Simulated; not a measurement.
# Dy4In2Ge4, PBE: a self-consistent calculation at fixed positions

Program: an electronic-structure code (development build), plane waves with its own PAW datasets. The cell is strained, with displaced atoms. It was generated, and needn't be a real material.

## Input

Lengths are in Å, energies in eV and positions fractional. Keys for the starting density, mixing and convergence are left out.

```yaml
crystal:
  lattice:
    - [7.074015, -0.024756, -0.137371]
    - [-0.024756, 7.401601, 0.067934]
    - [-0.078502, 0.038822, 3.989234]
  atoms:
    - { symbol: Dy, position: [0.149719, 0.690286, 0.505133], spin: 5.0 }
    - { symbol: Dy, position: [0.289438, 0.209125, 0.417587], spin: -5.0 }
    - { symbol: Dy, position: [0.834011, 0.29877, 0.428525], spin: 5.0 }
    - { symbol: Dy, position: [0.667964, 0.795253, 0.469443], spin: -5.0 }
    - { symbol: In, position: [0.994851, 0.949553, 0.977924], spin: 0.0 }
    - { symbol: In, position: [0.527451, 0.493877, 0.960475], spin: 0.0 }
    - { symbol: Ge, position: [0.364219, 0.857896, 0.97208], spin: 0.0 }
    - { symbol: Ge, position: [0.119737, 0.416467, 0.980281], spin: 0.0 }
    - { symbol: Ge, position: [0.597922, 0.088469, 0.02503], spin: 0.0 }
    - { symbol: Ge, position: [0.887645, 0.623528, 0.053903], spin: 0.0 }
kpoints:
  mp_grid: { grid: [3, 3, 5], shift: [0.0, 0.0, 0.0] }
magnetization:
  spin_polarized: true
scf:
  occupations: { method: fermi_dirac }
hamiltonian:
  pseudopotentials: { kind: paw }
  xc: pbe
basis:
  ecutwfc: 420
```

## Result

- Free energy: -70800.8213 eV per cell, -7080.0821 eV per atom (its zero depends on the PAW datasets)
- Energy extrapolated to zero smearing: -70800.5262 eV per cell
- Valence electrons: 162
- k-points at the start of the run: 23
- Spin: collinear
- Total spin moment of the cell: about 0.1 μB

Electrons near each atom are the smooth valence density's integral over a sphere (radii in Å: Dy 1.40, In 1.40, Ge 1.40). The spheres may overlap, only waves up to 11 Å⁻¹ are summed, and the values aren't ionic charges. The spin moments are the program's own, from other spheres that don't overlap.

| Atom | Electrons | Spin moment, μB |
|---|---|---|
| Dy 1 | 18.11 | 4.68 |
| Dy 2 | 17.93 | -4.60 |
| Dy 3 | 17.90 | 4.63 |
| Dy 4 | 17.99 | -4.65 |
| In 5 | 11.69 | 0.00 |
| In 6 | 11.55 | 0.01 |
| Ge 7 | 13.23 | 0.00 |
| Ge 8 | 13.40 | 0.00 |
| Ge 9 | 13.15 | 0.00 |
| Ge 10 | 13.52 | 0.00 |

Long-wave Fourier components of the smooth valence density, as its integral over the cell times exp(-iG·r), in electrons:

| h k l | d, Å | Re | Im |
|---|---|---|---|
| 0 1 0 | 7.401 | -4.36 | 8.56 |
| 1 0 0 | 7.070 | 6.81 | -1.17 |
| 1 -1 0 | 5.128 | -14.6 | -1.04 |
| 1 1 0 | 5.096 | -18.9 | 2.84 |
| 0 0 1 | 3.986 | 5.61 | -14.9 |
| 0 2 0 | 3.700 | -22.9 | 4.58 |
| 0 1 1 | 3.537 | -8.95 | 3.47 |
| 2 0 0 | 3.535 | -9.45 | -8.56 |
| 1 0 -1 | 3.532 | -11.0 | 1.68 |
| 0 1 -1 | 3.482 | 10.8 | 4.78 |
| 1 0 1 | 3.416 | 1.72 | -2.82 |
| 1 -2 0 | 3.287 | -1.42 | 2.06 |
| 1 2 0 | 3.270 | -3.97 | 2.87 |
| 1 -1 -1 | 3.212 | 0.72 | -6.17 |

A later search on this cell and these settings reached a state 1.4 meV per atom lower, so the state above isn't the ground state. An open f shell has many self-consistent states, and a run often ends in a higher one.
